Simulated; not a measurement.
# Ti2Ge2O8, PBE +U: a self-consistent calculation at fixed positions

Program: an electronic-structure code (development build), plane waves with its own PAW datasets. The cell is a known structure type with other elements put in, at an estimated volume. It was generated, and needn't be a real material.

## Input

Lengths are in Å, energies in eV and positions fractional. Keys for the starting density, mixing and convergence are left out.

```yaml
crystal:
  lattice:
    - [-2.40784766, 2.40784766, 3.2628798]
    - [4.81569532, -4.81569532, 6.5257596]
    - [2.40784766, 2.40784766, -3.2628798]
  atoms:
    - { symbol: Ti, position: [0.0, 0.0, 0.0] }
    - { symbol: Ti, position: [0.0, 0.5, 0.0] }
    - { symbol: Ge, position: [0.25, 0.375, 0.5] }
    - { symbol: Ge, position: [0.25, 0.875, 0.5] }
    - { symbol: O, position: [0.389, 0.175, 0.503] }
    - { symbol: O, position: [0.389, 0.675, 0.503] }
    - { symbol: O, position: [0.65, 0.0765, 0.039] }
    - { symbol: O, position: [0.65, 0.5765, 0.039] }
    - { symbol: O, position: [0.847, 0.443, 0.497] }
    - { symbol: O, position: [0.847, 0.943, 0.497] }
    - { symbol: O, position: [0.114, 0.3055, 0.961] }
    - { symbol: O, position: [0.114, 0.8055, 0.961] }
kpoints:
  mp_grid: { grid: [5, 3, 5], shift: [0.5, 0.5, 0.5] }
magnetization:
  spin_polarized: true
scf:
  occupations: { method: fermi_dirac, width: 0.012 }
hamiltonian:
  pseudopotentials: { kind: paw }
  xc: pbe
  hubbard:
    projectors: all-electron-ortho-atomic
    sites:
      - { species: Ti, l: d, u_eff: 2.88 }
      - { species: O, l: p, u_eff: 0.0 }
    v: [{ species: [Ti, O], l: [d, p], v: 1.21, r_cut: 2.259 }]
basis:
  ecutwfc: 420
```

## Result

- Free energy: -18126.9322 eV per cell, -1510.5777 eV per atom (its zero depends on the PAW datasets)
- Energy extrapolated to zero smearing: -18126.9322 eV per cell
- Valence electrons: 100
- k-points at the start of the run: 38
- Spin: collinear, with every site's spin moment under 0.01 μB

Electrons near each atom are the smooth valence density's integral over a sphere (radii in Å: Ti 1.40, Ge 1.40, O 0.95). The spheres may overlap, only waves up to 11 Å⁻¹ are summed, and the values aren't ionic charges.

| Atom | Electrons |
|---|---|
| Ti 1 | 11.98 |
| Ti 2 | 11.98 |
| Ge 3 | 13.05 |
| Ge 4 | 13.05 |
| O 5 | 5.58 |
| O 6 | 5.58 |
| O 7 | 5.58 |
| O 8 | 5.58 |
| O 9 | 5.58 |
| O 10 | 5.58 |
| O 11 | 5.58 |
| O 12 | 5.58 |

Long-wave Fourier components of the smooth valence density, as its integral over the cell times exp(-iG·r), in electrons:

| h k l | d, Å | Re | Im |
|---|---|---|---|
| 0 2 0 | 3.875 | 16.5 | 17.9 |
| 0 2 -1 | 3.875 | 16.5 | -17.9 |
| 1 0 0 | 3.875 | 16.5 | -17.9 |
| 1 0 -1 | 3.875 | 16.5 | 17.9 |
| 0 0 1 | 3.405 | -4.95 | 0.00 |
| 1 -2 0 | 3.405 | -4.95 | 0.00 |
| 1 2 -1 | 3.263 | -1.18 | 0.00 |
| 1 -2 1 | 2.408 | -0.48 | 0.00 |
| 1 -2 -1 | 2.408 | -0.48 | 0.00 |
| 0 4 -1 | 2.356 | 28.3 | -28.7 |
| 1 2 0 | 2.356 | 28.3 | 28.7 |
| 1 2 -2 | 2.356 | 28.3 | 28.7 |
| 2 0 -1 | 2.356 | 28.3 | -28.7 |
| 1 -4 1 | 2.045 | 5.84 | -16.9 |

This state isn't known to be the ground state.
